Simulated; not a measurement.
# Be4In4N4, PBE with spin-orbit coupling: a self-consistent calculation at fixed positions

Program: an electronic-structure code (development build), plane waves with its own PAW datasets. The cell is a known structure type with other elements put in, at an estimated volume. It was generated, and needn't be a real material.

## Input

Lengths are in Å, energies in eV and positions fractional. Keys for the starting density, mixing and convergence are left out.

```yaml
crystal:
  lattice:
    - [5.234594, 0.0, 0.0]
    - [0.0, 5.488252, 0.0]
    - [1.403828, 0.0, 5.491273]
  atoms:
    - { symbol: Be, position: [0.68802, 0.39152, 0.392] }
    - { symbol: Be, position: [0.81198, 0.89152, 0.108] }
    - { symbol: Be, position: [0.31198, 0.60848, 0.608] }
    - { symbol: Be, position: [0.18802, 0.10848, 0.892] }
    - { symbol: In, position: [0.23485, 0.54156, 0.08928] }
    - { symbol: In, position: [0.26515, 0.04156, 0.41072] }
    - { symbol: In, position: [0.76515, 0.45844, 0.91072] }
    - { symbol: In, position: [0.73485, 0.95844, 0.58928] }
    - { symbol: "N", position: [0.95138, 0.19521, 0.1993] }
    - { symbol: "N", position: [0.54862, 0.69521, 0.3007] }
    - { symbol: "N", position: [0.04862, 0.80479, 0.8007] }
    - { symbol: "N", position: [0.45138, 0.30479, 0.6993] }
kpoints:
  mp_grid: { grid: [4, 4, 4], shift: [0.5, 0.0, 0.0] }
magnetization:
  noncollinear: true
  spin_orbit: true
scf:
  occupations: { method: fermi_dirac }
hamiltonian:
  pseudopotentials: { kind: paw_fr }
  xc: pbe
basis:
  ecutwfc: 420
```

## Result

- Free energy: -24301.0690 eV per cell, -2025.0891 eV per atom (its zero depends on the PAW datasets)
- Energy extrapolated to zero smearing: -24301.0185 eV per cell
- Valence electrons: 80
- k-points at the start of the run: 24
- Spin: spinor wavefunctions, with every site's spin moment under 0.01 μB

Electrons near each atom are the smooth valence density's integral over a sphere (radii in Å: Be 1.31, In 1.40, N 1.02). The spheres may overlap, only waves up to 11 Å⁻¹ are summed, and the values aren't ionic charges.

| Atom | Electrons |
|---|---|
| Be 1 | 2.17 |
| Be 2 | 2.17 |
| Be 3 | 2.17 |
| Be 4 | 2.17 |
| In 5 | 11.57 |
| In 6 | 11.57 |
| In 7 | 11.57 |
| In 8 | 11.57 |
| N 9 | 4.79 |
| N 10 | 4.79 |
| N 11 | 4.79 |
| N 12 | 4.79 |

Long-wave Fourier components of the smooth valence density, as its integral over the cell times exp(-iG·r), in electrons:

| h k l | d, Å | Re | Im |
|---|---|---|---|
| 1 0 1 | 4.293 | -4.01 | 0.00 |
| 0 1 1 | 3.882 | -26.1 | 0.00 |
| 0 1 -1 | 3.882 | -26.1 | 0.00 |
| 1 1 0 | 3.725 | 2.76 | 0.00 |
| 1 -1 0 | 3.725 | 2.76 | 0.00 |
| 1 1 1 | 3.381 | -4.36 | 0.00 |
| 1 -1 1 | 3.381 | 4.36 | 0.00 |
| 1 0 -1 | 3.337 | 19.5 | 0.00 |
| 1 1 -1 | 2.851 | 17.2 | 0.00 |
| 1 -1 -1 | 2.851 | -17.2 | 0.00 |
| 0 0 2 | 2.746 | 2.00 | 0.00 |
| 0 2 0 | 2.744 | 14.5 | 0.00 |
| 2 0 0 | 2.536 | -16.1 | 0.00 |
| 0 1 2 | 2.455 | 0.03 | 0.00 |

This state isn't known to be the ground state.
